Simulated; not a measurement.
# Co2Sc6C8, PBE: a self-consistent calculation at fixed positions

Program: an electronic-structure code (development build), plane waves with its own PAW datasets. The cell is strained, with displaced atoms. It was generated, and needn't be a real material.

## Input

Lengths are in Å, energies in eV and positions fractional. Keys for the starting density, mixing and convergence are left out.

```yaml
crystal:
  lattice:
    - [3.421575, 4.408819, -0.01127]
    - [3.427039, -4.413063, -0.010021]
    - [1.729586, 2.205266, -6.01355]
  atoms:
    - { symbol: Co, position: [0.257007, 0.241923, 0.986652] }
    - { symbol: Co, position: [0.742641, 0.738861, 0.999234] }
    - { symbol: Sc, position: [0.760034, 0.260809, 0.002728] }
    - { symbol: Sc, position: [0.239073, 0.749792, 0.999039] }
    - { symbol: Sc, position: [0.822194, 0.002381, 0.369226] }
    - { symbol: Sc, position: [0.306893, 0.501891, 0.381813] }
    - { symbol: Sc, position: [0.173242, 0.003561, 0.630593] }
    - { symbol: Sc, position: [0.680496, 0.508637, 0.63976] }
    - { symbol: C, position: [0.535157, 0.078243, 0.75161] }
    - { symbol: C, position: [0.044614, 0.594526, 0.760815] }
    - { symbol: C, position: [0.211419, 0.406341, 0.75391] }
    - { symbol: C, position: [0.712076, 0.922343, 0.740036] }
    - { symbol: C, position: [0.96011, 0.417283, 0.252896] }
    - { symbol: C, position: [0.459353, 0.914089, 0.244566] }
    - { symbol: C, position: [0.295256, 0.083096, 0.247734] }
    - { symbol: C, position: [0.787517, 0.590081, 0.252558] }
kpoints:
  mp_grid: { grid: [4, 4, 3], shift: [0.5, 0.5, 0.5] }
magnetization:
  spin_polarized: false
scf:
  occupations: { method: fermi_dirac }
  lower_state_search: "off"
hamiltonian:
  pseudopotentials: { kind: paw }
  xc: pbe
basis:
  ecutwfc: 420
```

## Result

- Free energy: -25081.6307 eV per cell, -1567.6019 eV per atom (its zero depends on the PAW datasets)
- Energy extrapolated to zero smearing: -25081.5360 eV per cell
- Valence electrons: 132
- k-points at the start of the run: 24
- Spin: not polarised

Electrons near each atom are the smooth valence density's integral over a sphere (radii in Å: Co 1.39, Sc 1.40, C 1.06). The spheres may overlap, only waves up to 11 Å⁻¹ are summed, and the values aren't ionic charges.

| Atom | Electrons |
|---|---|
| Co 1 | 17.24 |
| Co 2 | 17.20 |
| Sc 3 | 9.94 |
| Sc 4 | 9.99 |
| Sc 5 | 9.85 |
| Sc 6 | 9.81 |
| Sc 7 | 9.88 |
| Sc 8 | 9.83 |
| C 9 | 4.10 |
| C 10 | 4.00 |
| C 11 | 4.02 |
| C 12 | 4.10 |
| C 13 | 3.97 |
| C 14 | 4.05 |
| C 15 | 4.06 |
| C 16 | 4.00 |

Long-wave Fourier components of the smooth valence density, as its integral over the cell times exp(-iG·r), in electrons:

| h k l | d, Å | Re | Im |
|---|---|---|---|
| 0 0 1 | 6.008 | 24.6 | 2.13 |
| 0 1 0 | 5.413 | -0.52 | 0.47 |
| 1 0 1 | 4.940 | 0.53 | -0.08 |
| 1 0 0 | 4.921 | 0.75 | -0.34 |
| 1 -1 1 | 4.141 | 16.1 | -0.76 |
| 1 -1 0 | 4.140 | 18.5 | -1.69 |
| 0 1 1 | 4.031 | -0.02 | -0.47 |
| 0 1 -1 | 4.012 | -1.78 | 0.31 |
| 1 1 1 | 3.299 | -16.7 | -3.48 |
| 1 1 0 | 3.288 | -16.0 | -1.91 |
| 1 0 2 | 3.226 | 2.68 | -0.50 |
| 1 0 -1 | 3.211 | -2.05 | 0.81 |
| 0 0 2 | 3.004 | 17.5 | 2.30 |
| 1 -1 2 | 2.966 | -4.41 | 0.56 |

This state isn't known to be the ground state.
